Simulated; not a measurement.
# H4Cl4, r2SCAN: a self-consistent calculation at fixed positions

Program: an electronic-structure code (development build), plane waves with its own PAW datasets. The cell is strained, with displaced atoms. It was generated, and needn't be a real material.

## Input

Lengths are in Å, energies in eV and positions fractional. Keys for the starting density, mixing and convergence are left out.

```yaml
crystal:
  lattice:
    - [-4.968981, 2.685378, 2.927155]
    - [-0.021783, -2.65321, 2.858638]
    - [4.947111, 2.705777, 2.869512]
  atoms:
    - { symbol: H, position: [0.995254, 0.973752, 0.981649] }
    - { symbol: H, position: [0.010962, 0.510154, 0.441247] }
    - { symbol: H, position: [0.517994, 0.433242, 0.993393] }
    - { symbol: H, position: [0.50255, 0.964684, 0.4371] }
    - { symbol: Cl, position: [0.252055, 0.559092, 0.243299] }
    - { symbol: Cl, position: [0.268133, 0.023642, 0.796216] }
    - { symbol: Cl, position: [0.762752, 0.993766, 0.190711] }
    - { symbol: Cl, position: [0.738061, 0.507039, 0.712787] }
kpoints:
  mp_grid: { grid: [3, 5, 3], shift: [0.5, 0.0, 0.5] }
magnetization:
  spin_polarized: false
scf:
  occupations: { method: fermi_dirac }
  lower_state_search: "off"
hamiltonian:
  pseudopotentials: { kind: paw }
  xc: r2scan
basis:
  ecutwfc: 500
```

## Result

- Free energy: -4390.3370 eV per cell, -548.7921 eV per atom (its zero depends on the PAW datasets)
- Energy extrapolated to zero smearing: -4390.3318 eV per cell
- Valence electrons: 32
- k-points at the start of the run: 23
- Spin: not polarised

Electrons near each atom are the smooth valence density's integral over a sphere (radii in Å: H 0.66, Cl 1.28). The spheres may overlap, only waves up to 11 Å⁻¹ are summed, and the values aren't ionic charges.

| Atom | Electrons |
|---|---|
| H 1 | 0.31 |
| H 2 | 0.30 |
| H 3 | 0.29 |
| H 4 | 0.29 |
| Cl 5 | 5.95 |
| Cl 6 | 5.98 |
| Cl 7 | 5.98 |
| Cl 8 | 5.97 |

Long-wave Fourier components of the smooth valence density, as its integral over the cell times exp(-iG·r), in electrons:

| h k l | d, Å | Re | Im |
|---|---|---|---|
| 1 0 0 | 6.191 | -0.71 | 0.09 |
| 0 0 1 | 6.162 | 2.84 | -0.32 |
| 1 0 -1 | 4.958 | 0.57 | 0.33 |
| 1 0 1 | 3.947 | -0.34 | -1.92 |
| 0 1 0 | 3.889 | 0.32 | 1.38 |
| 1 1 0 | 3.393 | 0.75 | 0.00 |
| 0 1 1 | 3.367 | 5.47 | -0.43 |
| 0 1 -1 | 3.216 | 1.37 | -0.23 |
| 1 -1 0 | 3.202 | -0.30 | -0.46 |
| 2 0 0 | 3.095 | -12.5 | 0.75 |
| 0 0 2 | 3.081 | -10.9 | -1.60 |
| 1 1 -1 | 3.076 | -12.0 | 3.40 |
| 2 0 -1 | 3.054 | -1.86 | 0.74 |
| 1 -1 -1 | 3.044 | -11.7 | -1.01 |

This state isn't known to be the ground state.
